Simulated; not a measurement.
# Ca4O6Cu2, r2SCAN +U: a self-consistent calculation at fixed positions

Program: an electronic-structure code (development build), plane waves with its own PAW datasets. The cell matches entry 1525978 of the Crystallography Open Database, at 1.005 times its volume per atom.

## Input

Lengths are in Å, energies in eV and positions fractional. Keys for the starting density, mixing and convergence are left out.

```yaml
crystal:
  lattice:
    - [-12.25185842, 3.76972553, 3.25781223]
    - [6.12592921, -1.88486276, 1.62890611]
    - [6.12592921, 1.88486276, -1.62890611]
  atoms:
    - { symbol: Ca, position: [0.25, 0.161, 0.661] }
    - { symbol: Ca, position: [0.75, 0.161, 0.661] }
    - { symbol: Ca, position: [0.25, 0.839, 0.339] }
    - { symbol: Ca, position: [0.75, 0.839, 0.339] }
    - { symbol: O, position: [0.0, 0.0, 0.0] }
    - { symbol: O, position: [0.5, 0.0, 0.0] }
    - { symbol: Cu, position: [0.25, 0.0, 0.5] }
    - { symbol: Cu, position: [0.75, 0.0, 0.5] }
    - { symbol: O, position: [0.25, 0.339, 0.839] }
    - { symbol: O, position: [0.75, 0.339, 0.839] }
    - { symbol: O, position: [0.25, 0.661, 0.161] }
    - { symbol: O, position: [0.75, 0.661, 0.161] }
kpoints:
  mp_grid: { grid: [4, 6, 5], shift: [0.5, 0.0, 0.0] }
magnetization:
  spin_polarized: true
scf:
  occupations: { method: fermi_dirac }
hamiltonian:
  pseudopotentials: { kind: paw }
  xc: r2scan
  hubbard: { projectors: atomic, sites: [{ species: Cu, l: d, u_eff: 2.46 }] }
basis:
  ecutwfc: 500
```

## Result

- Free energy: -23955.3500 eV per cell, -1996.2792 eV per atom (its zero depends on the PAW datasets)
- Energy extrapolated to zero smearing: -23955.2760 eV per cell
- Valence electrons: 114
- k-points at the start of the run: 60
- Spin: collinear
- Total spin moment of the cell: about 2.0 μB

Electrons near each atom are the smooth valence density's integral over a sphere (radii in Å: Ca 1.40, O 0.95, Cu 1.40). The spheres may overlap, only waves up to 11 Å⁻¹ are summed, and the values aren't ionic charges. The spin moments are the program's own, from other spheres that don't overlap.

| Atom | Electrons | Spin moment, μB |
|---|---|---|
| Ca 1 | 9.15 | 0.00 |
| Ca 2 | 9.15 | 0.00 |
| Ca 3 | 9.15 | 0.00 |
| Ca 4 | 9.15 | 0.00 |
| O 5 | 5.56 | 0.52 |
| O 6 | 5.56 | 0.52 |
| Cu 7 | 19.78 | 0.05 |
| Cu 8 | 19.78 | 0.05 |
| O 9 | 5.61 | 0.22 |
| O 10 | 5.61 | 0.22 |
| O 11 | 5.61 | 0.22 |
| O 12 | 5.61 | 0.22 |

Long-wave Fourier components of the smooth valence density, as its integral over the cell times exp(-iG·r), in electrons:

| h k l | d, Å | Re | Im |
|---|---|---|---|
| 2 -1 -1 | 6.126 | 21.8 | 0.00 |
| 2 -1 0 | 3.603 | -24.2 | 0.00 |
| 0 0 1 | 3.603 | -24.2 | 0.00 |
| 0 1 0 | 3.148 | 41.5 | 0.00 |
| 2 0 -1 | 3.148 | 41.5 | 0.00 |
| 4 -2 -2 | 3.063 | 12.7 | 0.00 |
| 4 -2 -1 | 2.770 | -15.9 | 0.00 |
| 2 -1 -2 | 2.770 | -15.9 | 0.00 |
| 2 -2 -1 | 2.547 | 31.2 | 0.00 |
| 4 -1 -2 | 2.547 | 31.2 | 0.00 |
| 2 0 0 | 2.465 | -53.4 | 0.00 |
| 0 1 -1 | 2.465 | -53.4 | 0.00 |
| 0 1 1 | 2.287 | -4.47 | 0.00 |
| 4 -1 -1 | 2.287 | -4.47 | 0.00 |

This state isn't known to be the ground state.
